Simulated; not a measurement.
# In2LiRu, r2SCAN +U: a self-consistent calculation at fixed positions

Program: an electronic-structure code (development build), plane waves with its own PAW datasets. The cell is strained, with displaced atoms. It was generated, and needn't be a real material.

## Input

Lengths are in Å, energies in eV and positions fractional. Keys for the starting density, mixing and convergence are left out.

```yaml
crystal:
  lattice:
    - [-0.0122, 3.182133, 3.1752]
    - [3.189497, -0.025251, 3.188251]
    - [3.180243, 3.18593, -0.015997]
  atoms:
    - { symbol: In, position: [0.280049, 0.177101, 0.264148], spin: 0.0 }
    - { symbol: In, position: [0.703259, 0.806991, 0.757152], spin: 0.0 }
    - { symbol: Li, position: [0.966254, 0.025253, 0.967765], spin: 0.0 }
    - { symbol: Ru, position: [0.441619, 0.567471, 0.50583], spin: 2.0 }
kpoints:
  mp_grid: { grid: [5, 5, 5], shift: [0.0, 0.0, 0.5] }
magnetization:
  spin_polarized: true
scf:
  occupations: { method: fermi_dirac }
hamiltonian:
  pseudopotentials: { kind: paw }
  xc: r2scan
  hubbard:
    projectors: all-electron-ortho-atomic
    sites: [{ species: Ru, l: d, u: 4.76, j: 0.45 }]
basis:
  ecutwfc: 500
```

## Result

- Free energy: -17315.5162 eV per cell, -4328.8791 eV per atom (its zero depends on the PAW datasets)
- Energy extrapolated to zero smearing: -17315.5005 eV per cell
- Valence electrons: 45
- k-points at the start of the run: 63
- Spin: collinear
- Total spin moment of the cell: about 1.3 μB

Electrons near each atom are the smooth valence density's integral over a sphere (radii in Å: In 1.40, Li 1.40, Ru 1.40). The spheres may overlap, only waves up to 11 Å⁻¹ are summed, and the values aren't ionic charges. The spin moments are the program's own, from other spheres that don't overlap.

| Atom | Electrons | Spin moment, μB |
|---|---|---|
| In 1 | 11.90 | -0.01 |
| In 2 | 11.71 | -0.03 |
| Li 3 | 3.04 | -0.01 |
| Ru 4 | 15.42 | 1.09 |

Eigenvalues of the Hubbard occupation matrices (spin up; spin down):

- Ru 4 4d: 0.87 0.90 0.90 0.94 0.94; 0.20 0.23 0.86 0.91 0.92

Long-wave Fourier components of the smooth valence density, as its integral over the cell times exp(-iG·r), in electrons:

| h k l | d, Å | Re | Im |
|---|---|---|---|
| 0 1 0 | 3.705 | -1.34 | 4.84 |
| 0 0 1 | 3.690 | -9.80 | 0.88 |
| 1 0 0 | 3.684 | -12.9 | -3.90 |
| 1 1 1 | 3.666 | -11.9 | 1.53 |
| 1 0 1 | 3.196 | -3.90 | 4.39 |
| 0 1 1 | 3.191 | -3.61 | -4.26 |
| 1 1 0 | 3.190 | -3.42 | -2.10 |
| 0 1 -1 | 2.268 | 18.1 | -2.05 |
| 1 -1 0 | 2.266 | 15.3 | 5.58 |
| 1 0 -1 | 2.257 | 18.8 | 4.04 |
| 1 2 1 | 2.255 | 17.0 | -2.50 |
| 1 1 2 | 2.251 | 19.3 | -0.55 |
| 2 1 1 | 2.248 | 19.1 | 3.54 |
| 1 -1 1 | 1.935 | -8.41 | -2.62 |

This state isn't known to be the ground state.
